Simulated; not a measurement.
# Ni2F4, a composed functional: a self-consistent calculation at fixed positions

Program: an electronic-structure code (development build), plane waves with its own PAW datasets. The cell is a known structure type with other elements put in, at an estimated volume. It was generated, and needn't be a real material.

## Input

Lengths are in Å, energies in eV and positions fractional. Keys for the starting density, mixing and convergence are left out.

```yaml
crystal:
  lattice:
    - [4.671784, 0.0, 0.0]
    - [0.0, 4.671784, 0.0]
    - [0.0, 0.0, 3.291615]
  atoms:
    - { symbol: Ni, position: [0.0, 0.0, 0.0], spin: -2.0 }
    - { symbol: Ni, position: [0.5, 0.5, 0.5], spin: 2.0 }
    - { symbol: F, position: [0.3, 0.3, 0.0] }
    - { symbol: F, position: [0.2, 0.8, 0.5] }
    - { symbol: F, position: [0.7, 0.7, 0.0] }
    - { symbol: F, position: [0.8, 0.2, 0.5] }
kpoints:
  mp_grid: { grid: [2, 2, 3], shift: [0, 0, 0] }
magnetization:
  spin_polarized: true
scf:
  occupations: { method: fermi_dirac }
hamiltonian:
  pseudopotentials: { kind: paw }
  xc: { preset: r2scan0, exx: 0.141 }
basis:
  ecutwfc: 500
```

## Result

The hybrid ran on the mesh above. Its free energy and density were then corrected to a 4×4×6 mesh, by adding the change that an r2SCAN run showed between the two meshes.

- Free energy: -14928.7503 eV per cell, -2488.1251 eV per atom (its zero depends on the PAW datasets)
- Valence electrons: 64
- k-points at the start of the run: 6
- Spin: collinear
- Total spin moment of the cell: about 0.0 μB

Electrons near each atom are the smooth valence density's integral over a sphere (radii in Å: Ni 1.38, F 0.96). The spheres may overlap, only waves up to 11 Å⁻¹ are summed, and the values aren't ionic charges. The spin moments are the program's own, from other spheres that don't overlap.

| Atom | Electrons | Spin moment, μB |
|---|---|---|
| Ni 1 | 17.21 | -1.76 |
| Ni 2 | 17.21 | 1.76 |
| F 3 | 6.76 | 0.03 |
| F 4 | 6.76 | -0.03 |
| F 5 | 6.76 | 0.03 |
| F 6 | 6.76 | -0.03 |

Long-wave Fourier components of the smooth valence density, as its integral over the cell times exp(-iG·r), in electrons:

| h k l | d, Å | Re | Im |
|---|---|---|---|
| 1 1 0 | 3.304 | 29.9 | 0.00 |
| 1 -1 0 | 3.304 | 29.9 | 0.00 |
| 0 1 1 | 2.691 | 19.0 | 0.00 |
| 0 1 -1 | 2.691 | 19.0 | 0.00 |
| 1 0 1 | 2.691 | 19.0 | 0.00 |
| 1 0 -1 | 2.691 | 19.0 | 0.00 |
| 0 2 0 | 2.336 | 8.48 | 0.00 |
| 2 0 0 | 2.336 | 8.48 | 0.00 |
| 1 1 1 | 2.332 | -16.8 | 0.00 |
| 1 1 -1 | 2.332 | -16.8 | 0.00 |
| 1 -1 1 | 2.332 | 16.8 | 0.00 |
| 1 -1 -1 | 2.332 | 16.8 | 0.00 |
| 1 2 0 | 2.089 | 9.36 | 0.00 |
| 1 -2 0 | 2.089 | -9.36 | 0.00 |

This state isn't known to be the ground state.
